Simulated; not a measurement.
# Dy3In2Ge4, PBE: a self-consistent calculation at fixed positions

Program: an electronic-structure code (development build), plane waves with its own PAW datasets. The cell is a crystal's, with a point defect. It was generated, and needn't be a real material.

## Input

Lengths are in Å, energies in eV and positions fractional. Keys for the starting density, mixing and convergence are left out.

```yaml
crystal:
  lattice:
    - [7.382849, 0.044991, -0.131161]
    - [0.044991, 7.394218, 0.228436]
    - [-0.074953, 0.130541, 4.171956]
  atoms:
    - { symbol: Dy, position: [0.164235, 0.665542, 0.496273] }
    - { symbol: Dy, position: [0.341064, 0.192506, 0.509844] }
    - { symbol: Dy, position: [0.806647, 0.324409, 0.484763] }
    - { symbol: In, position: [0.017099, 0.98808, 0.013339] }
    - { symbol: In, position: [0.508271, 0.502227, 0.018202] }
    - { symbol: Ge, position: [0.38786, 0.887194, 0.003584] }
    - { symbol: Ge, position: [0.116409, 0.362333, 0.026428] }
    - { symbol: Ge, position: [0.621529, 0.116641, 0.003859] }
    - { symbol: Ge, position: [0.87026, 0.620534, 0.010115] }
kpoints:
  mp_grid: { grid: [3, 3, 4], shift: [0.0, 0.0, 0.5] }
magnetization:
  spin_polarized: false
scf:
  occupations: { method: fermi_dirac }
  lower_state_search: "off"
hamiltonian:
  pseudopotentials: { kind: paw }
  xc: pbe
basis:
  ecutwfc: 420
```

## Result

- Free energy: -60184.6104 eV per cell, -6687.1789 eV per atom (its zero depends on the PAW datasets)
- Energy extrapolated to zero smearing: -60183.4516 eV per cell
- Valence electrons: 142
- k-points at the start of the run: 18
- Spin: not polarised

Electrons near each atom are the smooth valence density's integral over a sphere (radii in Å: Dy 1.40, In 1.40, Ge 1.40). The spheres may overlap, only waves up to 11 Å⁻¹ are summed, and the values aren't ionic charges.

| Atom | Electrons |
|---|---|
| Dy 1 | 17.91 |
| Dy 2 | 17.94 |
| Dy 3 | 17.92 |
| In 4 | 11.41 |
| In 5 | 11.44 |
| Ge 6 | 12.93 |
| Ge 7 | 13.04 |
| Ge 8 | 12.99 |
| Ge 9 | 12.91 |

Long-wave Fourier components of the smooth valence density, as its integral over the cell times exp(-iG·r), in electrons:

| h k l | d, Å | Re | Im |
|---|---|---|---|
| 0 1 0 | 7.383 | -9.34 | -17.7 |
| 1 0 0 | 7.379 | 5.03 | -13.1 |
| 1 1 0 | 5.256 | -2.93 | 2.66 |
| 1 -1 0 | 5.183 | -26.3 | -17.3 |
| 0 0 1 | 4.164 | 18.0 | -5.93 |
| 0 1 1 | 3.728 | 9.19 | 16.4 |
| 0 2 0 | 3.692 | -7.11 | -9.53 |
| 2 0 0 | 3.689 | -3.48 | 6.83 |
| 1 0 -1 | 3.684 | -6.29 | 13.9 |
| 1 0 1 | 3.571 | -4.10 | 9.12 |
| 0 1 -1 | 3.534 | 10.8 | 10.6 |
| 1 -1 -1 | 3.362 | 13.6 | 10.0 |
| 1 2 0 | 3.320 | -3.39 | 11.7 |
| 2 1 0 | 3.319 | 8.49 | 13.8 |

This state isn't known to be the ground state.
